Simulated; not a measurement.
# O2Ag4Mn4Bi4, r2SCAN: a self-consistent calculation at fixed positions

Program: an electronic-structure code (development build), plane waves with its own PAW datasets. The cell is a crystal's, with a point defect. It was generated, and needn't be a real material.

## Input

Lengths are in Å, energies in eV and positions fractional. Keys for the starting density, mixing and convergence are left out.

```yaml
crystal:
  lattice:
    - [2.137878, 3.707422, 0.001626]
    - [-2.144097, 3.711013, -0.006207]
    - [0.032777, -0.011068, 18.018946]
  atoms:
    - { symbol: O, position: [0.37703, 0.376833, 0.744255] }
    - { symbol: O, position: [0.623535, 0.664986, 0.259449] }
    - { symbol: Ag, position: [0.962368, 0.990869, 0.996776] }
    - { symbol: Ag, position: [0.973736, 0.045547, 0.503168] }
    - { symbol: Mn, position: [0.356539, 0.325409, 0.645358] }
    - { symbol: Mn, position: [0.658873, 0.651385, 0.149432] }
    - { symbol: Mn, position: [0.350633, 0.332387, 0.855221] }
    - { symbol: Mn, position: [0.653001, 0.709002, 0.36371] }
    - { symbol: Ag, position: [0.351228, 0.305032, 0.396172] }
    - { symbol: Bi, position: [0.718118, 0.633117, 0.889619] }
    - { symbol: Bi, position: [0.375753, 0.276761, 0.108953] }
    - { symbol: Bi, position: [0.618401, 0.664293, 0.618057] }
    - { symbol: Ag, position: [0.983079, 0.013375, 0.257606] }
    - { symbol: Bi, position: [0.957715, 0.059377, 0.752969] }
kpoints:
  mp_grid: { grid: [5, 5, 1], shift: [0.5, 0.0, 0.0] }
magnetization:
  spin_polarized: false
scf:
  occupations: { method: gaussian, width: 0.2278 }
  lower_state_search: "off"
hamiltonian:
  pseudopotentials: { kind: paw }
  xc: r2scan
basis:
  ecutwfc: 500
```

## Result

- Free energy: -96796.9289 eV per cell, -6914.0664 eV per atom (its zero depends on the PAW datasets)
- Energy extrapolated to zero smearing: -96796.6922 eV per cell
- Valence electrons: 208
- k-points at the start of the run: 13
- Spin: not polarised

Electrons near each atom are the smooth valence density's integral over a sphere (radii in Å: O 0.95, Ag 1.40, Mn 1.40, Bi 1.40). The spheres may overlap, only waves up to 11 Å⁻¹ are summed, and the values aren't ionic charges.

| Atom | Electrons |
|---|---|
| O 1 | 5.77 |
| O 2 | 5.59 |
| Ag 3 | 17.90 |
| Ag 4 | 17.85 |
| Mn 5 | 15.23 |
| Mn 6 | 14.61 |
| Mn 7 | 14.76 |
| Mn 8 | 14.52 |
| Ag 9 | 18.15 |
| Bi 10 | 13.10 |
| Bi 11 | 13.04 |
| Bi 12 | 13.15 |
| Ag 13 | 17.86 |
| Bi 14 | 12.81 |

Long-wave Fourier components of the smooth valence density, as its integral over the cell times exp(-iG·r), in electrons:

| h k l | d, Å | Re | Im |
|---|---|---|---|
| 0 0 1 | 18.019 | -5.17 | -4.42 |
| 0 0 2 | 9.009 | -9.38 | 6.79 |
| 0 0 3 | 6.006 | 3.97 | -0.43 |
| 0 0 4 | 4.505 | -21.5 | 5.29 |
| 0 1 0 | 3.711 | 6.80 | -14.6 |
| 1 1 0 | 3.709 | 8.30 | 6.23 |
| 1 0 0 | 3.706 | -6.69 | 8.05 |
| 0 1 -1 | 3.638 | -18.6 | 16.3 |
| 1 1 -1 | 3.634 | 17.5 | 1.13 |
| 0 1 1 | 3.632 | 17.1 | -4.42 |
| 1 1 1 | 3.632 | -16.4 | 4.73 |
| 1 0 1 | 3.632 | 19.3 | 4.49 |
| 1 0 -1 | 3.628 | -8.18 | 8.73 |
| 0 0 5 | 3.604 | 3.51 | -6.28 |

This state isn't known to be the ground state.
